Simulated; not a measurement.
# Bi8Y4I4O16, a composed functional: a self-consistent calculation at fixed positions

Program: an electronic-structure code (development build), plane waves with its own PAW datasets. The cell is a slab in vacuum. It was generated, and needn't be a real material.

## Input

Lengths are in Å, energies in eV and positions fractional. Keys for the starting density, mixing and convergence are left out.

```yaml
crystal:
  lattice:
    - [4.005542, 0.0, 0.0]
    - [-0.32345, -10.299021, 0.0]
    - [0.0, 0.0, 24.456474]
  atoms:
    - { symbol: Bi, position: [0.506859, 0.6165, 0.136705] }
    - { symbol: Bi, position: [0.520256, 0.491186, 0.285037] }
    - { symbol: Bi, position: [0.536283, 0.357985, 0.432934] }
    - { symbol: Bi, position: [0.574577, 0.233431, 0.580339] }
    - { symbol: Bi, position: [0.506831, 0.192109, 0.066326] }
    - { symbol: Bi, position: [0.499409, 0.074424, 0.212231] }
    - { symbol: Bi, position: [0.529876, 0.93716, 0.362076] }
    - { symbol: Bi, position: [0.544274, 0.805598, 0.512686] }
    - { symbol: "Y", position: [0.00189, 0.911946, 0.107044] }
    - { symbol: "Y", position: [0.020643, 0.776461, 0.252262] }
    - { symbol: "Y", position: [0.036538, 0.652678, 0.397848] }
    - { symbol: "Y", position: [0.044943, 0.520226, 0.543178] }
    - { symbol: I, position: [0.993395, 0.474956, 0.028674] }
    - { symbol: I, position: [0.018853, 0.340221, 0.176282] }
    - { symbol: I, position: [0.046208, 0.213952, 0.325602] }
    - { symbol: I, position: [0.050342, 0.081298, 0.473297] }
    - { symbol: O, position: [0.011542, 0.850193, 0.009671] }
    - { symbol: O, position: [0.023567, 0.724, 0.157506] }
    - { symbol: O, position: [0.036057, 0.590526, 0.304616] }
    - { symbol: O, position: [0.045959, 0.455265, 0.450877] }
    - { symbol: O, position: [0.515416, 0.786362, 0.084164] }
    - { symbol: O, position: [0.505279, 0.652638, 0.230072] }
    - { symbol: O, position: [0.521467, 0.522479, 0.375547] }
    - { symbol: O, position: [0.550137, 0.395741, 0.523129] }
    - { symbol: O, position: [0.010833, 0.094702, 0.052039] }
    - { symbol: O, position: [0.022691, 0.963766, 0.195902] }
    - { symbol: O, position: [0.034082, 0.837032, 0.345493] }
    - { symbol: O, position: [0.026525, 0.699087, 0.493889] }
    - { symbol: O, position: [0.515238, 0.02816, 0.124362] }
    - { symbol: O, position: [0.522897, 0.896273, 0.273346] }
    - { symbol: O, position: [0.539845, 0.770782, 0.42037] }
    - { symbol: O, position: [0.550904, 0.64142, 0.566902] }
kpoints:
  mp_grid: { grid: [5, 2, 1], shift: [0.0, 0.0, 0.0] }
magnetization:
  spin_polarized: false
scf:
  occupations: { method: cold, width: 0.2064 }
  lower_state_search: "off"
hamiltonian:
  pseudopotentials: { kind: paw }
  xc: { exchange: { rpbe: 0.23, pbe: 0.77 }, correlation: vwn5 }
basis:
  ecutwfc: 420
```

## Result

- Free energy: -155103.1585 eV per cell, -4846.9737 eV per atom (its zero depends on the PAW datasets)
- Energy extrapolated to zero smearing: -155103.1337 eV per cell
- Valence electrons: 328
- k-points at the start of the run: 6
- Spin: not polarised

Electrons near each atom are the smooth valence density's integral over a sphere (radii in Å: Bi 1.40, Y 1.40, I 1.40, O 0.95). The spheres may overlap, only waves up to 11 Å⁻¹ are summed, and the values aren't ionic charges.

| Atom | Electrons |
|---|---|
| Bi 1 | 12.68 |
| Bi 2 | 12.75 |
| Bi 3 | 12.71 |
| Bi 4 | 12.72 |
| Bi 5 | 12.61 |
| Bi 6 | 12.67 |
| Bi 7 | 12.72 |
| Bi 8 | 12.70 |
| Y 9 | 8.94 |
| Y 10 | 8.88 |
| Y 11 | 8.86 |
| Y 12 | 8.84 |
| I 13 | 15.05 |
| I 14 | 15.18 |
| I 15 | 15.19 |
| I 16 | 15.17 |
| O 17 | 5.22 |
| O 18 | 5.70 |
| O 19 | 5.73 |
| O 20 | 5.72 |
| O 21 | 5.57 |
| O 22 | 5.74 |
| O 23 | 5.72 |
| O 24 | 5.71 |
| O 25 | 5.62 |
| O 26 | 5.73 |
| O 27 | 5.74 |
| O 28 | 5.73 |
| O 29 | 5.74 |
| O 30 | 5.71 |
| O 31 | 5.72 |
| O 32 | 5.65 |

Long-wave Fourier components of the smooth valence density, as the integral over the cell of the density times exp(-iG·r), in electrons:

| h k l | d, Å | Re | Im |
|---|---|---|---|
| 0 0 1 | 24.456 | -49.9 | -160 |
| 0 0 2 | 12.228 | 38.1 | -26.2 |
| 0 1 0 | 10.299 | -10.3 | 9.79 |
| 0 1 1 | 9.492 | 30.2 | -9.43 |
| 0 1 -1 | 9.492 | 0.67 | 2.42 |
| 0 0 3 | 8.152 | -28.7 | -22.5 |
| 0 1 2 | 7.877 | -20.4 | -12.4 |
| 0 1 -2 | 7.877 | -2.85 | -2.52 |
| 0 1 3 | 6.392 | -2.84 | -16.9 |
| 0 1 -3 | 6.392 | -3.57 | 2.56 |
| 0 0 4 | 6.114 | 12.6 | -31.7 |
| 0 1 4 | 5.258 | -11.6 | 6.55 |
| 0 1 -4 | 5.258 | -3.81 | -1.31 |
| 0 2 0 | 5.149 | -0.54 | -2.72 |

This state isn't known to be the ground state.
